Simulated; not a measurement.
# Cs2Sc2Cl6, PBE: a self-consistent calculation at fixed positions

Program: an electronic-structure code (development build), plane waves with its own PAW datasets. The cell is a slab in vacuum. It was generated, and needn't be a real material.

## Input

Lengths are in Å, energies in eV and positions fractional. Keys for the starting density, mixing and convergence are left out.

```yaml
crystal:
  lattice:
    - [7.504541, 0.0, 0.0]
    - [3.751961, -6.452746, 0.0]
    - [0.0, 0.0, 21.758226]
  atoms:
    - { symbol: Cs, position: [0.323972, 0.359938, 0.54313861] }
    - { symbol: Cs, position: [0.666621, 0.669773, 0.39065685] }
    - { symbol: Sc, position: [0.995494, 0.995791, 0.60934315] }
    - { symbol: Sc, position: [0.978172, 0.028315, 0.4686578] }
    - { symbol: Cl, position: [0.663045, 0.172688, 0.40354424] }
    - { symbol: Cl, position: [0.845185, 0.322516, 0.55571542] }
    - { symbol: Cl, position: [0.140081, 0.172134, 0.39897748] }
    - { symbol: Cl, position: [0.309274, 0.857843, 0.55143784] }
    - { symbol: Cl, position: [0.163523, 0.685243, 0.39888874] }
    - { symbol: Cl, position: [0.82771, 0.845918, 0.54642265] }
kpoints:
  mp_grid: { grid: [3, 3, 1], shift: [0.0, 0.0, 0.0] }
magnetization:
  spin_polarized: false
scf:
  occupations: { method: fermi_dirac, width: 0.1192 }
  lower_state_search: "off"
hamiltonian:
  pseudopotentials: { kind: paw }
  xc: pbe
efield:
  axis: 3
  dipole_correction: true
basis:
  ecutwfc: 420
```

## Result

- Free energy: -22107.0313 eV per cell, -2210.7031 eV per atom (its zero depends on the PAW datasets)
- Energy extrapolated to zero smearing: -22106.8850 eV per cell
- Valence electrons: 82
- k-points at the start of the run: 5
- Spin: not polarised

Electrons near each atom are the smooth valence density's integral over a sphere (radii in Å: Cs 1.40, Sc 1.40, Cl 1.28). The spheres may overlap, only waves up to 11 Å⁻¹ are summed, and the values aren't ionic charges.

| Atom | Electrons |
|---|---|
| Cs 1 | 6.67 |
| Cs 2 | 6.67 |
| Sc 3 | 9.66 |
| Sc 4 | 9.45 |
| Cl 5 | 6.20 |
| Cl 6 | 6.26 |
| Cl 7 | 6.20 |
| Cl 8 | 6.25 |
| Cl 9 | 6.17 |
| Cl 10 | 6.23 |

Long-wave Fourier components of the smooth valence density, as the integral over the cell of the density times exp(-iG·r), in electrons:

| h k l | d, Å | Re | Im |
|---|---|---|---|
| 0 0 1 | 21.758 | -70.7 | -4.16 |
| 0 0 2 | 10.879 | 42.4 | 4.93 |
| 0 0 3 | 7.253 | -10.0 | -0.84 |
| 1 0 0 | 6.488 | 20.3 | 1.24 |
| 1 1 0 | 6.487 | 20.2 | 0.02 |
| 0 1 0 | 6.453 | 19.0 | -1.60 |
| 1 0 1 | 6.217 | -16.8 | 3.38 |
| 1 0 -1 | 6.217 | -18.4 | -5.12 |
| 1 1 1 | 6.217 | -18.5 | 3.64 |
| 1 1 -1 | 6.217 | -16.6 | -4.65 |
| 0 1 1 | 6.186 | -16.1 | 6.31 |
| 0 1 -1 | 6.186 | -17.0 | -2.42 |
| 1 0 2 | 5.572 | 9.72 | -5.60 |
| 1 0 -2 | 5.572 | 12.0 | 5.68 |

This state isn't known to be the ground state.
